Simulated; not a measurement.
# CaNb, a composed functional: a self-consistent calculation at fixed positions

Program: an electronic-structure code (development build), plane waves with its own PAW datasets. The cell is a known structure type with other elements put in, at an estimated volume. It was generated, and needn't be a real material.

## Input

Lengths are in Å, energies in eV and positions fractional. Keys for the starting density, mixing and convergence are left out.

```yaml
crystal:
  lattice:
    - [0.0, 2.695758, 2.695758]
    - [2.695758, 0.0, 2.695758]
    - [2.695758, 2.695758, 0.0]
  atoms:
    - { symbol: Ca, position: [0.0, 0.0, 0.0] }
    - { symbol: Nb, position: [0.5, 0.5, 0.5] }
kpoints:
  mp_grid: { grid: [6, 6, 6], shift: [0.0, 0.0, 0.0] }
magnetization:
  spin_polarized: false
scf:
  occupations: { method: fermi_dirac, width: 0.0227 }
  lower_state_search: "off"
hamiltonian:
  pseudopotentials: { kind: paw }
  xc:
    exchange: { pbe: { weight: 1.0, kappa: 0.93, mu: 0.1005 } }
    correlation: { pbe: { weight: 1.0, beta: 0.0633 } }
basis:
  ecutwfc: 420
```

## Result

- Free energy: -6253.1534 eV per cell, -3126.5767 eV per atom (its zero depends on the PAW datasets)
- Energy extrapolated to zero smearing: -6253.1492 eV per cell
- Valence electrons: 23
- k-points at the start of the run: 16
- Spin: not polarised

Electrons near each atom are the smooth valence density's integral over a sphere (radii in Å: Ca 1.40, Nb 1.40). The spheres may overlap, only waves up to 11 Å⁻¹ are summed, and the values aren't ionic charges.

| Atom | Electrons |
|---|---|
| Ca 1 | 9.16 |
| Nb 2 | 11.42 |

Long-wave Fourier components of the smooth valence density, as its integral over the cell times exp(-iG·r), in electrons:

| h k l | d, Å | Re | Im |
|---|---|---|---|
| 0 0 1 | 3.113 | -1.21 | 0.00 |
| 0 1 0 | 3.113 | -1.21 | 0.00 |
| 1 0 0 | 3.113 | -1.21 | 0.00 |
| 1 1 1 | 3.113 | -1.21 | 0.00 |
| 0 1 1 | 2.696 | 11.0 | 0.00 |
| 1 0 1 | 2.696 | 11.0 | 0.00 |
| 1 1 0 | 2.696 | 11.0 | 0.00 |
| 0 1 -1 | 1.906 | 6.76 | 0.00 |
| 1 0 -1 | 1.906 | 6.76 | 0.00 |
| 1 1 2 | 1.906 | 6.76 | 0.00 |
| 1 2 1 | 1.906 | 6.76 | 0.00 |
| 1 -1 0 | 1.906 | 6.76 | 0.00 |
| 2 1 1 | 1.906 | 6.76 | 0.00 |
| 0 1 2 | 1.626 | 0.10 | 0.00 |

This state isn't known to be the ground state.
